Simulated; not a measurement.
# C4Sr2B4, PBE: a self-consistent calculation at fixed positions

Program: an electronic-structure code (development build), plane waves with its own PAW datasets. The cell is a known structure type with other elements put in, then strained and with its atoms displaced. It was generated, and needn't be a real material.

## Input

Lengths are in Å, energies in eV and positions fractional. Keys for the starting density, mixing and convergence are left out.

```yaml
crystal:
  lattice:
    - [3.752477, 0.012126, 0.110774]
    - [0.012126, 3.74026, 0.046873]
    - [0.229667, 0.097182, 7.697233]
  atoms:
    - { symbol: C, position: [0.21539, 0.506579, 0.231515] }
    - { symbol: C, position: [0.463544, 0.805238, 0.732151] }
    - { symbol: C, position: [0.824521, 0.522917, 0.261553] }
    - { symbol: C, position: [0.505376, 0.164849, 0.768204] }
    - { symbol: Sr, position: [0.947747, 0.967995, 0.005553] }
    - { symbol: Sr, position: [0.96878, 0.026922, 0.519315] }
    - { symbol: B, position: [0.533169, 0.221321, 0.240559] }
    - { symbol: B, position: [0.253544, 0.489788, 0.752278] }
    - { symbol: B, position: [0.460394, 0.787584, 0.25902] }
    - { symbol: B, position: [0.811225, 0.496956, 0.780854] }
kpoints:
  mp_grid: { grid: [5, 5, 3], shift: [0.5, 0.5, 0.0] }
magnetization:
  spin_polarized: false
scf:
  occupations: { method: fermi_dirac }
  lower_state_search: "off"
hamiltonian:
  pseudopotentials: { kind: paw }
  xc: pbe
basis:
  ecutwfc: 420
```

## Result

- Free energy: -8714.1878 eV per cell, -871.4188 eV per atom (its zero depends on the PAW datasets)
- Energy extrapolated to zero smearing: -8714.1590 eV per cell
- Valence electrons: 48
- k-points at the start of the run: 38
- Spin: not polarised

Electrons near each atom are the smooth valence density's integral over a sphere (radii in Å: C 1.06, Sr 1.40, B 1.15). The spheres may overlap, only waves up to 11 Å⁻¹ are summed, and the values aren't ionic charges.

| Atom | Electrons |
|---|---|
| C 1 | 4.49 |
| C 2 | 4.54 |
| C 3 | 4.29 |
| C 4 | 4.47 |
| Sr 5 | 8.33 |
| Sr 6 | 8.26 |
| B 7 | 3.64 |
| B 8 | 4.01 |
| B 9 | 3.82 |
| B 10 | 3.30 |

Long-wave Fourier components of the smooth valence density, as its integral over the cell times exp(-iG·r), in electrons:

| h k l | d, Å | Re | Im |
|---|---|---|---|
| 0 0 1 | 7.685 | 0.81 | 0.67 |
| 0 0 2 | 3.843 | -7.09 | -1.36 |
| 1 0 0 | 3.748 | 4.71 | 2.06 |
| 0 1 0 | 3.739 | 5.38 | 0.77 |
| 1 0 1 | 3.450 | 0.32 | -1.93 |
| 0 1 1 | 3.396 | 0.14 | 5.02 |
| 0 1 -1 | 3.330 | -0.97 | -2.63 |
| 1 0 -1 | 3.292 | -0.35 | 3.08 |
| 1 0 2 | 2.766 | 11.9 | 1.97 |
| 0 1 2 | 2.714 | 12.6 | -1.75 |
| 1 1 0 | 2.654 | 4.02 | 2.30 |
| 0 1 -2 | 2.647 | 11.2 | 1.09 |
| 1 -1 0 | 2.640 | 2.61 | 2.04 |
| 1 0 -2 | 2.607 | 12.6 | 3.70 |

This state isn't known to be the ground state.
